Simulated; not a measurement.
# F6CoRb2, a composed functional: a self-consistent calculation at fixed positions

Program: an electronic-structure code (development build), plane waves with its own PAW datasets. The cell is a crystal's, with a point defect. It was generated, and needn't be a real material.

## Input

Lengths are in Å, energies in eV and positions fractional. Keys for the starting density, mixing and convergence are left out.

```yaml
crystal:
  lattice:
    - [0.082215, 4.216464, 4.265819]
    - [4.134654, -0.030877, 4.378911]
    - [4.144261, 4.339163, -0.040484]
  atoms:
    - { symbol: F, position: [0.828962, 0.179408, 0.199158] }
    - { symbol: F, position: [0.193336, 0.800243, 0.221251] }
    - { symbol: F, position: [0.191652, 0.806443, 0.808903] }
    - { symbol: F, position: [0.799291, 0.184186, 0.812405] }
    - { symbol: Co, position: [0.179666, 0.218922, 0.821814] }
    - { symbol: F, position: [0.796553, 0.832337, 0.184604] }
    - { symbol: Rb, position: [0.279129, 0.239363, 0.239153] }
    - { symbol: Rb, position: [0.750225, 0.750679, 0.746868] }
    - { symbol: F, position: [0.991392, 0.00926, 0.997996] }
kpoints:
  mp_grid: { grid: [2, 2, 2], shift: [0, 0, 0] }
magnetization:
  spin_polarized: false
scf:
  occupations: { method: fermi_dirac }
hamiltonian:
  pseudopotentials: { kind: paw }
  xc: { preset: r2scan0, exx: 0.108 }
basis:
  ecutwfc: 500
```

## Result

The hybrid ran on the mesh above. Its free energy and density were then corrected to a 4×4×4 mesh, by adding the change that an r2SCAN run showed between the two meshes.

- Free energy: -16525.8590 eV per cell, -1836.2066 eV per atom (its zero depends on the PAW datasets)
- Valence electrons: 77
- k-points at the start of the run: 8
- Spin: not polarised

Electrons near each atom are the smooth valence density's integral over a sphere (radii in Å: F 0.96, Co 1.39, Rb 1.40). The spheres may overlap, only waves up to 11 Å⁻¹ are summed, and the values aren't ionic charges.

| Atom | Electrons |
|---|---|
| F 1 | 6.70 |
| F 2 | 6.70 |
| F 3 | 6.65 |
| F 4 | 6.73 |
| Co 5 | 16.60 |
| F 6 | 6.75 |
| Rb 7 | 7.46 |
| Rb 8 | 7.46 |
| F 9 | 6.87 |

Long-wave Fourier components of the smooth valence density, as its integral over the cell times exp(-iG·r), in electrons:

| h k l | d, Å | Re | Im |
|---|---|---|---|
| 0 0 1 | 4.960 | 23.6 | 6.78 |
| 0 1 0 | 4.944 | 22.3 | -8.51 |
| 1 1 1 | 4.904 | 19.0 | -8.65 |
| 1 0 0 | 4.776 | 22.7 | -6.88 |
| 1 1 0 | 4.340 | 3.45 | -2.78 |
| 1 0 1 | 4.290 | 16.7 | 1.29 |
| 0 1 1 | 4.097 | 17.9 | -6.25 |
| 0 1 -1 | 3.107 | 2.27 | -4.45 |
| 1 2 1 | 3.006 | 1.10 | -0.35 |
| 2 1 1 | 2.998 | 0.20 | -5.71 |
| 1 1 2 | 2.997 | 13.1 | -1.01 |
| 1 0 -1 | 2.953 | 4.23 | -5.58 |
| 1 -1 0 | 2.931 | 14.7 | 4.80 |
| 1 2 0 | 2.634 | -1.49 | 6.89 |

This state isn't known to be the ground state.
